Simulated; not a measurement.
# Sn2Ti2Ga6, PBE: a self-consistent calculation at fixed positions

Program: an electronic-structure code (development build), plane waves with its own PAW datasets. The cell is a known structure type with other elements put in, at an estimated volume. It was generated, and needn't be a real material.

## Input

Lengths are in Å, energies in eV and positions fractional. Keys for the starting density, mixing and convergence are left out.

```yaml
crystal:
  lattice:
    - [3.128757, 5.419158, 0.0]
    - [-3.128757, 5.419158, 0.0]
    - [0.0, -3.612772, 5.717043]
  atoms:
    - { symbol: Sn, position: [0.3506, 0.3506, 0.0518] }
    - { symbol: Sn, position: [0.6494, 0.6494, 0.9482] }
    - { symbol: Ti, position: [0.1445, 0.1445, 0.4335] }
    - { symbol: Ti, position: [0.8555, 0.8555, 0.5665] }
    - { symbol: Ga, position: [0.5606, 0.9482, 0.7365] }
    - { symbol: Ga, position: [0.2277, 0.5606, 0.7365] }
    - { symbol: Ga, position: [0.9482, 0.2277, 0.7365] }
    - { symbol: Ga, position: [0.4394, 0.0518, 0.2635] }
    - { symbol: Ga, position: [0.7723, 0.4394, 0.2635] }
    - { symbol: Ga, position: [0.0518, 0.7723, 0.2635] }
kpoints:
  mp_grid: { grid: [4, 4, 3], shift: [0.5, 0.5, 0.5] }
magnetization:
  spin_polarized: false
scf:
  occupations: { method: fermi_dirac }
  lower_state_search: "off"
hamiltonian:
  pseudopotentials: { kind: paw }
  xc: pbe
basis:
  ecutwfc: 420
```

## Result

- Free energy: -39739.0480 eV per cell, -3973.9048 eV per atom (its zero depends on the PAW datasets)
- Energy extrapolated to zero smearing: -39738.9197 eV per cell
- Valence electrons: 130
- k-points at the start of the run: 24
- Spin: not polarised

Electrons near each atom are the smooth valence density's integral over a sphere (radii in Å: Sn 1.40, Ti 1.40, Ga 1.40). The spheres may overlap, only waves up to 11 Å⁻¹ are summed, and the values aren't ionic charges.

| Atom | Electrons |
|---|---|
| Sn 1 | 12.62 |
| Sn 2 | 12.62 |
| Ti 3 | 11.33 |
| Ti 4 | 11.33 |
| Ga 5 | 12.27 |
| Ga 6 | 12.27 |
| Ga 7 | 12.27 |
| Ga 8 | 12.27 |
| Ga 9 | 12.27 |
| Ga 10 | 12.27 |

Long-wave Fourier components of the smooth valence density, as its integral over the cell times exp(-iG·r), in electrons:

| h k l | d, Å | Re | Im |
|---|---|---|---|
| 0 0 1 | 5.717 | -2.41 | 0.00 |
| 0 1 0 | 5.167 | 2.46 | 0.00 |
| 1 0 0 | 5.167 | 2.47 | 0.00 |
| 1 1 -1 | 5.167 | 2.47 | 0.00 |
| 0 1 -1 | 4.581 | -17.8 | 0.00 |
| 1 0 -1 | 4.581 | -17.8 | 0.00 |
| 1 1 0 | 4.581 | -17.8 | 0.00 |
| 0 1 1 | 3.362 | -23.2 | 0.00 |
| 1 0 1 | 3.362 | -23.2 | 0.00 |
| 1 1 -2 | 3.362 | -23.2 | 0.00 |
| 1 2 -1 | 3.129 | 5.19 | 0.00 |
| 1 -1 0 | 3.129 | 5.20 | 0.00 |
| 2 1 -1 | 3.129 | 5.20 | 0.00 |
| 0 1 -2 | 2.898 | -3.99 | 0.00 |

This state isn't known to be the ground state.
